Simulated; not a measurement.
# SrTiO3, r2SCAN: a self-consistent calculation at fixed positions

Program: an electronic-structure code (development build), plane waves with its own PAW datasets. The cell is strained, with displaced atoms. It was generated, and needn't be a real material.

## Input

Lengths are in Å, energies in eV and positions fractional. Keys for the starting density, mixing and convergence are left out.

```yaml
crystal:
  lattice:
    - [3.828964, -0.02973, 0.034005]
    - [-0.02973, 3.832246, 0.060461]
    - [0.034005, 0.060461, 3.810183]
  atoms:
    - { symbol: Sr, position: [0.486654, 0.468201, 0.493728] }
    - { symbol: Ti, position: [0.965299, 0.995456, 0.974157] }
    - { symbol: O, position: [0.488351, 0.040968, 0.010775] }
    - { symbol: O, position: [0.000413, 0.523572, 0.980781] }
    - { symbol: O, position: [0.961714, 0.016587, 0.487301] }
kpoints:
  mp_grid: { grid: [5, 5, 5], shift: [0.5, 0.5, 0.5] }
magnetization:
  spin_polarized: false
scf:
  occupations: { method: gaussian, width: 0.295 }
  lower_state_search: "off"
hamiltonian:
  pseudopotentials: { kind: paw }
  xc: r2scan
basis:
  ecutwfc: 500
```

## Result

- Free energy: -7774.3563 eV per cell, -1554.8713 eV per atom (its zero depends on the PAW datasets)
- Energy extrapolated to zero smearing: -7774.3563 eV per cell
- Valence electrons: 40
- k-points at the start of the run: 63
- Spin: not polarised

Electrons near each atom are the smooth valence density's integral over a sphere (radii in Å: Sr 1.40, Ti 1.40, O 0.95). The spheres may overlap, only waves up to 11 Å⁻¹ are summed, and the values aren't ionic charges.

| Atom | Electrons |
|---|---|
| Sr 1 | 8.13 |
| Ti 2 | 12.55 |
| O 3 | 5.83 |
| O 4 | 5.83 |
| O 5 | 5.84 |

Long-wave Fourier components of the smooth valence density, as its integral over the cell times exp(-iG·r), in electrons:

| h k l | d, Å | Re | Im |
|---|---|---|---|
| 0 1 0 | 3.830 | 7.56 | -2.03 |
| 1 0 0 | 3.828 | 7.27 | 2.17 |
| 0 0 1 | 3.808 | 7.44 | 0.99 |
| 0 1 1 | 2.745 | 6.05 | 1.13 |
| 1 -1 0 | 2.730 | 6.34 | 0.20 |
| 1 0 1 | 2.725 | 6.13 | 2.12 |
| 1 1 0 | 2.686 | 6.08 | 4.75 |
| 1 0 -1 | 2.676 | 6.35 | -1.25 |
| 0 1 -1 | 2.659 | 6.30 | 0.87 |
| 1 1 1 | 2.232 | -8.23 | 1.50 |
| 1 -1 -1 | 2.229 | -7.68 | -1.80 |
| 1 -1 1 | 2.208 | -7.76 | -1.19 |
| 1 1 -1 | 2.160 | -7.48 | 0.91 |
| 0 2 0 | 1.915 | 14.5 | -1.86 |

This state isn't known to be the ground state.
